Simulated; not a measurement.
# CrS2Li, HSE06: a self-consistent calculation at fixed positions

Program: an electronic-structure code (development build), plane waves with its own PAW datasets. The cell is strained, with displaced atoms. It was generated, and needn't be a real material.

## Input

Lengths are in Å, energies in eV and positions fractional. Keys for the starting density, mixing and convergence are left out.

```yaml
crystal:
  lattice:
    - [1.688325, 2.921004, -0.00022]
    - [-1.687258, 2.920388, 0.001359]
    - [-0.002752, 0.001146, 5.87802]
  atoms:
    - { symbol: Cr, position: [0.95839, 0.027428, 0.006196], spin: 3.0 }
    - { symbol: S, position: [0.449981, 0.228598, 0.216481] }
    - { symbol: S, position: [0.777871, 0.651275, 0.795649] }
    - { symbol: Li, position: [0.027283, 0.994893, 0.485125] }
kpoints:
  mp_grid: { grid: [6, 6, 3], shift: [0, 0, 0] }
magnetization:
  spin_polarized: true
scf:
  occupations: { method: cold, width: 0.1278 }
hamiltonian:
  pseudopotentials: { kind: paw }
  xc: hse06
basis:
  ecutwfc: 420
```

## Result

- Free energy: -5389.2368 eV per cell, -1347.3092 eV per atom (its zero depends on the PAW datasets)
- Energy extrapolated to zero smearing: -5389.2368 eV per cell
- Valence electrons: 29
- k-points at the start of the run: 56
- Spin: collinear
- Total spin moment of the cell: about 3.0 μB

Electrons near each atom are the smooth valence density's integral over a sphere (radii in Å: Cr 1.40, S 1.32, Li 1.40). The spheres may overlap, only waves up to 11 Å⁻¹ are summed, and the values aren't ionic charges. The spin moments are the program's own, from other spheres that don't overlap.

| Atom | Electrons | Spin moment, μB |
|---|---|---|
| Cr 1 | 14.26 | 2.29 |
| S 2 | 5.85 | 0.00 |
| S 3 | 5.70 | 0.00 |
| Li 4 | 2.87 | 0.00 |

Long-wave Fourier components of the smooth valence density, as the integral over the cell of the density times exp(-iG·r), in electrons:

| h k l | d, Å | Re | Im |
|---|---|---|---|
| 0 0 1 | 5.878 | 12.3 | -0.80 |
| 0 0 2 | 2.939 | 6.45 | -0.01 |
| 1 0 0 | 2.923 | 8.64 | 3.86 |
| 0 1 0 | 2.922 | 9.77 | -1.99 |
| 1 1 0 | 2.921 | 7.55 | 1.83 |
| 1 0 -1 | 2.618 | 8.64 | 1.19 |
| 0 1 1 | 2.618 | 2.74 | -3.43 |
| 1 0 1 | 2.617 | 3.78 | 4.79 |
| 1 1 1 | 2.616 | 8.70 | -0.28 |
| 0 1 -1 | 2.616 | 10.0 | 0.42 |
| 1 1 -1 | 2.615 | 3.42 | 2.59 |
| 0 1 2 | 2.073 | 7.61 | -1.57 |
| 1 0 -2 | 2.073 | 9.25 | 0.77 |
| 1 1 2 | 2.072 | 10.0 | -0.57 |

This state isn't known to be the ground state. A hybrid can settle in a wrong state on a partly filled d or f shell, so these values are doubtful.
